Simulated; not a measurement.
# Mo2TeBr6, a composed functional: a self-consistent calculation at fixed positions

Program: an electronic-structure code (development build), plane waves with its own PAW datasets. The cell is a known structure type with other elements put in, at an estimated volume. It was generated, and needn't be a real material.

## Input

Lengths are in Å, energies in eV and positions fractional. Keys for the starting density, mixing and convergence are left out.

```yaml
crystal:
  lattice:
    - [0.0, 5.033862, 5.033862]
    - [5.033862, 0.0, 5.033862]
    - [5.033862, 5.033862, 0.0]
  atoms:
    - { symbol: Mo, position: [0.25, 0.25, 0.25] }
    - { symbol: Mo, position: [0.75, 0.75, 0.75] }
    - { symbol: Te, position: [0.0, 0.0, 0.0] }
    - { symbol: Br, position: [0.7532, 0.2468, 0.2468] }
    - { symbol: Br, position: [0.2468, 0.7532, 0.2468] }
    - { symbol: Br, position: [0.2468, 0.7532, 0.7532] }
    - { symbol: Br, position: [0.7532, 0.2468, 0.7532] }
    - { symbol: Br, position: [0.2468, 0.2468, 0.7532] }
    - { symbol: Br, position: [0.7532, 0.7532, 0.2468] }
kpoints:
  mp_grid: { grid: [2, 2, 2], shift: [0, 0, 0] }
magnetization:
  spin_polarized: false
scf:
  occupations: { method: fermi_dirac }
hamiltonian:
  pseudopotentials: { kind: paw }
  xc: { exchange: pbe, correlation: pbe, exx: { coeff: 0.097 } }
basis:
  ecutwfc: 420
```

## Result

The hybrid ran on the mesh above. Its free energy and density were then corrected to a 3×3×3 mesh, by adding the change that a PBE run showed between the two meshes.

- Free energy: -33583.6880 eV per cell, -3731.5209 eV per atom (its zero depends on the PAW datasets)
- Valence electrons: 86
- k-points at the start of the run: 3
- Spin: not polarised

Electrons near each atom are the smooth valence density's integral over a sphere (radii in Å: Mo 1.40, Te 1.40, Br 1.40). The spheres may overlap, only waves up to 11 Å⁻¹ are summed, and the values aren't ionic charges.

| Atom | Electrons |
|---|---|
| Mo 1 | 12.09 |
| Mo 2 | 12.09 |
| Te 3 | 14.34 |
| Br 4 | 6.14 |
| Br 5 | 6.14 |
| Br 6 | 6.14 |
| Br 7 | 6.14 |
| Br 8 | 6.14 |
| Br 9 | 6.14 |

Long-wave Fourier components of the smooth valence density, as its integral over the cell times exp(-iG·r), in electrons:

| h k l | d, Å | Re | Im |
|---|---|---|---|
| 0 0 1 | 5.813 | 14.0 | 0.00 |
| 0 1 0 | 5.813 | 14.0 | 0.00 |
| 1 0 0 | 5.813 | 14.0 | 0.00 |
| 1 1 1 | 5.813 | 14.0 | 0.00 |
| 0 1 1 | 5.034 | 0.84 | 0.00 |
| 1 0 1 | 5.034 | 0.84 | 0.00 |
| 1 1 0 | 5.034 | 0.84 | 0.00 |
| 0 1 -1 | 3.559 | 20.9 | 0.00 |
| 1 0 -1 | 3.559 | 20.9 | 0.00 |
| 1 1 2 | 3.559 | 20.9 | 0.00 |
| 1 2 1 | 3.559 | 20.9 | 0.00 |
| 1 -1 0 | 3.559 | 20.9 | 0.00 |
| 2 1 1 | 3.559 | 20.9 | 0.00 |
| 0 1 2 | 3.035 | 9.21 | 0.00 |

This state isn't known to be the ground state.
